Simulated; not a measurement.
# Ga2SiMn3Ho3, PBE: a self-consistent calculation at fixed positions

Program: an electronic-structure code (development build), plane waves with its own PAW datasets. The cell matches entry 1532928 of the Crystallography Open Database, at 0.997 times its volume per atom.

## Input

Lengths are in Å, energies in eV and positions fractional. Keys for the starting density, mixing and convergence are left out.

```yaml
crystal:
  lattice:
    - [3.468591, 6.007775, 0.0]
    - [-3.468591, 6.007775, 0.0]
    - [0.0, 0.0, 4.234838]
  atoms:
    - { symbol: Ga, position: [0.3333, 0.3334, 0.0] }
    - { symbol: Ga, position: [0.6667, 0.6666, 0.0] }
    - { symbol: Si, position: [0.0, 0.0, 0.5] }
    - { symbol: Mn, position: [0.237, 0.763, 0.0] }
    - { symbol: Mn, position: [0.763, 0.0, 0.0] }
    - { symbol: Mn, position: [0.0, 0.237, 0.0] }
    - { symbol: Ho, position: [0.567, 0.433, 0.5] }
    - { symbol: Ho, position: [0.433, 0.0, 0.5] }
    - { symbol: Ho, position: [0.0, 0.567, 0.5] }
kpoints:
  mp_grid: { grid: [3, 3, 4], shift: [0.0, 0.0, 0.0] }
magnetization:
  spin_polarized: false
scf:
  occupations: { method: fermi_dirac, width: 0.0629 }
  lower_state_search: "off"
hamiltonian:
  pseudopotentials: { kind: paw }
  xc: pbe
basis:
  ecutwfc: 420
```

## Result

- Free energy: -53848.3609 eV per cell, -5983.1512 eV per atom (its zero depends on the PAW datasets)
- Energy extrapolated to zero smearing: -53847.8101 eV per cell
- Valence electrons: 138
- k-points at the start of the run: 12
- Spin: not polarised

Electrons near each atom are the smooth valence density's integral over a sphere (radii in Å: Ga 1.40, Si 1.40, Mn 1.40, Ho 1.40). The spheres may overlap, only waves up to 11 Å⁻¹ are summed, and the values aren't ionic charges.

| Atom | Electrons |
|---|---|
| Ga 1 | 12.18 |
| Ga 2 | 12.18 |
| Si 3 | 3.22 |
| Mn 4 | 14.27 |
| Mn 5 | 14.27 |
| Mn 6 | 14.27 |
| Ho 7 | 18.97 |
| Ho 8 | 18.96 |
| Ho 9 | 18.97 |

Long-wave Fourier components of the smooth valence density, as its integral over the cell times exp(-iG·r), in electrons:

| h k l | d, Å | Re | Im |
|---|---|---|---|
| 0 1 0 | 6.008 | -8.20 | 0.00 |
| 1 0 0 | 6.008 | -8.19 | 0.00 |
| 1 1 0 | 6.008 | -8.19 | 0.00 |
| 0 0 1 | 4.235 | 6.97 | 0.00 |
| 1 -1 0 | 3.469 | -5.41 | -2.56 |
| 1 2 0 | 3.469 | -5.41 | -2.56 |
| 2 1 0 | 3.469 | -5.41 | 2.56 |
| 0 1 1 | 3.461 | 14.0 | 0.00 |
| 0 1 -1 | 3.461 | 14.0 | 0.00 |
| 1 0 1 | 3.461 | 14.0 | 0.00 |
| 1 0 -1 | 3.461 | 14.0 | 0.00 |
| 1 1 1 | 3.461 | 14.0 | 0.00 |
| 1 1 -1 | 3.461 | 14.0 | 0.00 |
| 0 2 0 | 3.004 | 13.5 | 0.00 |

This state isn't known to be the ground state.
